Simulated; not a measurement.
# Ir6Hf2B7, r2SCAN: a self-consistent calculation at fixed positions

Program: an electronic-structure code (development build), plane waves with its own PAW datasets. The cell is a crystal's, with a point defect. It was generated, and needn't be a real material.

## Input

Lengths are in Å, energies in eV and positions fractional. Keys for the starting density, mixing and convergence are left out.

```yaml
crystal:
  lattice:
    - [7.555748, -0.000276, -0.118669]
    - [-3.778112, 6.740403, 0.023431]
    - [-0.054822, -0.019153, 3.472113]
  atoms:
    - { symbol: Ir, position: [0.043965, 0.323573, 0.213971] }
    - { symbol: Ir, position: [0.754307, 0.058984, 0.734324] }
    - { symbol: Ir, position: [0.657232, 0.773703, 0.215886] }
    - { symbol: Ir, position: [0.945022, 0.6836, 0.778214] }
    - { symbol: Ir, position: [0.278969, 0.949176, 0.212882] }
    - { symbol: Ir, position: [0.326426, 0.265344, 0.741837] }
    - { symbol: Hf, position: [0.327629, 0.645242, 0.765886] }
    - { symbol: Hf, position: [0.688728, 0.343185, 0.273889] }
    - { symbol: B, position: [0.006028, 0.994916, 0.538942] }
    - { symbol: B, position: [0.374442, 0.442046, 0.242343] }
    - { symbol: B, position: [0.961151, 0.380124, 0.716624] }
    - { symbol: B, position: [0.538786, 0.958054, 0.227787] }
    - { symbol: B, position: [0.629049, 0.579128, 0.767568] }
    - { symbol: B, position: [0.0791, 0.618755, 0.263236] }
    - { symbol: B, position: [0.430654, 0.026711, 0.70169] }
kpoints:
  mp_grid: { grid: [3, 3, 5], shift: [0.5, 0.0, 0.5] }
magnetization:
  spin_polarized: false
scf:
  occupations: { method: gaussian, width: 0.0205 }
  lower_state_search: "off"
hamiltonian:
  pseudopotentials: { kind: paw }
  xc: r2scan
basis:
  ecutwfc: 500
```

## Result

- Free energy: -104259.0241 eV per cell, -6950.6016 eV per atom (its zero depends on the PAW datasets)
- Energy extrapolated to zero smearing: -104259.0236 eV per cell
- Valence electrons: 175
- k-points at the start of the run: 23
- Spin: not polarised

Electrons near each atom are the smooth valence density's integral over a sphere (radii in Å: Ir 1.40, Hf 1.40, B 1.15). The spheres may overlap, only waves up to 11 Å⁻¹ are summed, and the values aren't ionic charges.

| Atom | Electrons |
|---|---|
| Ir 1 | 16.69 |
| Ir 2 | 16.43 |
| Ir 3 | 16.50 |
| Ir 4 | 16.30 |
| Ir 5 | 16.68 |
| Ir 6 | 16.28 |
| Hf 7 | 24.24 |
| Hf 8 | 24.00 |
| B 9 | 2.50 |
| B 10 | 3.12 |
| B 11 | 3.53 |
| B 12 | 3.55 |
| B 13 | 3.01 |
| B 14 | 3.15 |
| B 15 | 3.35 |

Long-wave Fourier components of the smooth valence density, as its integral over the cell times exp(-iG·r), in electrons:

| h k l | d, Å | Re | Im |
|---|---|---|---|
| 0 1 0 | 6.740 | -12.0 | -0.89 |
| 1 -1 0 | 6.590 | -15.7 | 7.75 |
| 1 0 0 | 6.588 | -9.87 | 0.40 |
| 1 -2 0 | 3.862 | 12.1 | -2.58 |
| 1 1 0 | 3.861 | 5.55 | -0.52 |
| 2 -1 0 | 3.776 | 0.96 | -5.08 |
| 0 0 1 | 3.471 | 4.95 | 1.07 |
| 0 2 0 | 3.370 | -23.7 | 4.32 |
| 2 -2 0 | 3.295 | -37.5 | 6.06 |
| 2 0 0 | 3.294 | -31.4 | 6.95 |
| 1 0 -1 | 3.113 | -20.0 | -6.53 |
| 0 1 -1 | 3.099 | 17.2 | 10.1 |
| 1 -1 -1 | 3.099 | 16.9 | -4.68 |
| 0 1 1 | 3.072 | -19.4 | 4.48 |

This state isn't known to be the ground state.
